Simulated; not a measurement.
# Li2La2Co2O8, PBE: a self-consistent calculation at fixed positions

Program: an electronic-structure code (development build), plane waves with its own PAW datasets. The cell is a known structure type with other elements put in, at an estimated volume. It was generated, and needn't be a real material.

## Input

Lengths are in Å, energies in eV and positions fractional. Keys for the starting density, mixing and convergence are left out.

```yaml
crystal:
  lattice:
    - [3.732412, 0.0, 0.0]
    - [0.0, 3.732412, 0.0]
    - [0.0, 0.0, 11.956722]
  atoms:
    - { symbol: Li, position: [0.0, 0.0, 0.0] }
    - { symbol: Li, position: [0.5, 0.5, 0.0] }
    - { symbol: La, position: [0.0, 0.5, 0.3802] }
    - { symbol: La, position: [0.5, 0.0, 0.6198] }
    - { symbol: Co, position: [0.0, 0.5, 0.795] }
    - { symbol: Co, position: [0.5, 0.0, 0.205] }
    - { symbol: O, position: [0.0, 0.0, 0.757] }
    - { symbol: O, position: [0.5, 0.5, 0.757] }
    - { symbol: O, position: [0.5, 0.5, 0.243] }
    - { symbol: O, position: [0.0, 0.0, 0.243] }
    - { symbol: O, position: [0.0, 0.5, 0.582] }
    - { symbol: O, position: [0.5, 0.0, 0.418] }
    - { symbol: O, position: [0.0, 0.5, 0.941] }
    - { symbol: O, position: [0.5, 0.0, 0.059] }
kpoints:
  mp_grid: { grid: [5, 5, 2], shift: [0.5, 0.5, 0.5] }
magnetization:
  spin_polarized: false
scf:
  occupations: { method: fermi_dirac, width: 0.0571 }
  lower_state_search: "off"
hamiltonian:
  pseudopotentials: { kind: paw }
  xc: pbe
basis:
  ecutwfc: 420
```

## Result

- Free energy: -27709.2666 eV per cell, -1979.2333 eV per atom (its zero depends on the PAW datasets)
- Energy extrapolated to zero smearing: -27709.1983 eV per cell
- Valence electrons: 110
- k-points at the start of the run: 6
- Spin: not polarised

Electrons near each atom are the smooth valence density's integral over a sphere (radii in Å: Li 1.40, La 1.40, Co 1.39, O 0.95). The spheres may overlap, only waves up to 11 Å⁻¹ are summed, and the values aren't ionic charges.

| Atom | Electrons |
|---|---|
| Li 1 | 3.53 |
| Li 2 | 3.53 |
| La 3 | 8.24 |
| La 4 | 8.24 |
| Co 5 | 17.72 |
| Co 6 | 17.72 |
| O 7 | 5.65 |
| O 8 | 5.65 |
| O 9 | 5.65 |
| O 10 | 5.65 |
| O 11 | 5.61 |
| O 12 | 5.61 |
| O 13 | 5.67 |
| O 14 | 5.67 |

Long-wave Fourier components of the smooth valence density, as its integral over the cell times exp(-iG·r), in electrons:

| h k l | d, Å | Re | Im |
|---|---|---|---|
| 0 0 1 | 11.957 | 1.89 | 0.00 |
| 0 0 2 | 5.978 | -28.2 | 0.00 |
| 0 0 3 | 3.986 | -7.36 | 0.00 |
| 0 1 1 | 3.563 | 0.00 | -26.9 |
| 0 1 -1 | 3.563 | 0.00 | 26.9 |
| 1 0 1 | 3.563 | 0.00 | 26.9 |
| 1 0 -1 | 3.563 | 0.00 | -26.9 |
| 0 1 2 | 3.166 | 0.00 | -20.7 |
| 0 1 -2 | 3.166 | 0.00 | 20.7 |
| 1 0 2 | 3.166 | 0.00 | 20.7 |
| 1 0 -2 | 3.166 | 0.00 | -20.7 |
| 0 0 4 | 2.989 | 20.5 | 0.00 |
| 0 1 3 | 2.724 | 0.00 | 4.71 |
| 0 1 -3 | 2.724 | 0.00 | -4.71 |

This state isn't known to be the ground state.
